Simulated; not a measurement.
# Bi2Cd2Ca2S4, PBE: a self-consistent calculation at fixed positions

Program: an electronic-structure code (development build), plane waves with its own PAW datasets. The cell is a known structure type with other elements put in, then strained and with its atoms displaced. It was generated, and needn't be a real material.

## Input

Lengths are in Å, energies in eV and positions fractional. Keys for the starting density, mixing and convergence are left out.

```yaml
crystal:
  lattice:
    - [0.007056, 3.93614, -0.0039]
    - [6.419819, -1.956659, 0.00137]
    - [0.178029, 0.009629, -9.530755]
  atoms:
    - { symbol: Bi, position: [0.280881, 0.576694, 0.289105] }
    - { symbol: Bi, position: [0.729922, 0.448623, 0.68541] }
    - { symbol: Cd, position: [0.029829, 0.014353, 0.502325] }
    - { symbol: Cd, position: [0.987768, 0.989083, 0.993423] }
    - { symbol: Ca, position: [0.666206, 0.290219, 0.066844] }
    - { symbol: Ca, position: [0.359587, 0.726704, 0.934791] }
    - { symbol: S, position: [0.946922, 0.831356, 0.271041] }
    - { symbol: S, position: [0.079888, 0.154648, 0.745979] }
    - { symbol: S, position: [0.333631, 0.725785, 0.549741] }
    - { symbol: S, position: [0.649941, 0.272643, 0.440786] }
kpoints:
  mp_grid: { grid: [5, 3, 2], shift: [0.0, 0.0, 0.0] }
magnetization:
  spin_polarized: false
scf:
  occupations: { method: fermi_dirac }
  lower_state_search: "off"
hamiltonian:
  pseudopotentials: { kind: paw }
  xc: pbe
basis:
  ecutwfc: 420
```

## Result

- Free energy: -48544.2908 eV per cell, -4854.4291 eV per atom (its zero depends on the PAW datasets)
- Energy extrapolated to zero smearing: -48544.2089 eV per cell
- Valence electrons: 114
- k-points at the start of the run: 16
- Spin: not polarised

Electrons near each atom are the smooth valence density's integral over a sphere (radii in Å: Bi 1.40, Cd 1.40, Ca 1.40, S 1.32). The spheres may overlap, only waves up to 11 Å⁻¹ are summed, and the values aren't ionic charges.

| Atom | Electrons |
|---|---|
| Bi 1 | 12.86 |
| Bi 2 | 12.73 |
| Cd 3 | 18.81 |
| Cd 4 | 19.03 |
| Ca 5 | 8.47 |
| Ca 6 | 8.55 |
| S 7 | 5.41 |
| S 8 | 5.32 |
| S 9 | 5.31 |
| S 10 | 5.32 |

Long-wave Fourier components of the smooth valence density, as its integral over the cell times exp(-iG·r), in electrons:

| h k l | d, Å | Re | Im |
|---|---|---|---|
| 0 0 1 | 9.531 | -3.31 | 0.02 |
| 0 1 0 | 6.422 | 13.3 | 1.89 |
| 0 1 1 | 5.373 | 12.5 | 4.20 |
| 0 1 -1 | 5.280 | -2.12 | 1.01 |
| 0 0 2 | 4.765 | 24.4 | -0.73 |
| 0 1 2 | 3.862 | 28.0 | 2.55 |
| 0 1 -2 | 3.793 | 48.6 | -5.97 |
| 1 0 0 | 3.767 | 22.4 | -1.73 |
| 1 -1 0 | 3.760 | 17.4 | -2.30 |
| 1 0 1 | 3.512 | -10.9 | 4.31 |
| 1 -1 -1 | 3.502 | -10.1 | 1.23 |
| 1 0 -1 | 3.495 | 5.92 | 1.99 |
| 1 -1 1 | 3.493 | 5.73 | 5.99 |
| 0 2 0 | 3.211 | 20.3 | -1.64 |

This state isn't known to be the ground state.
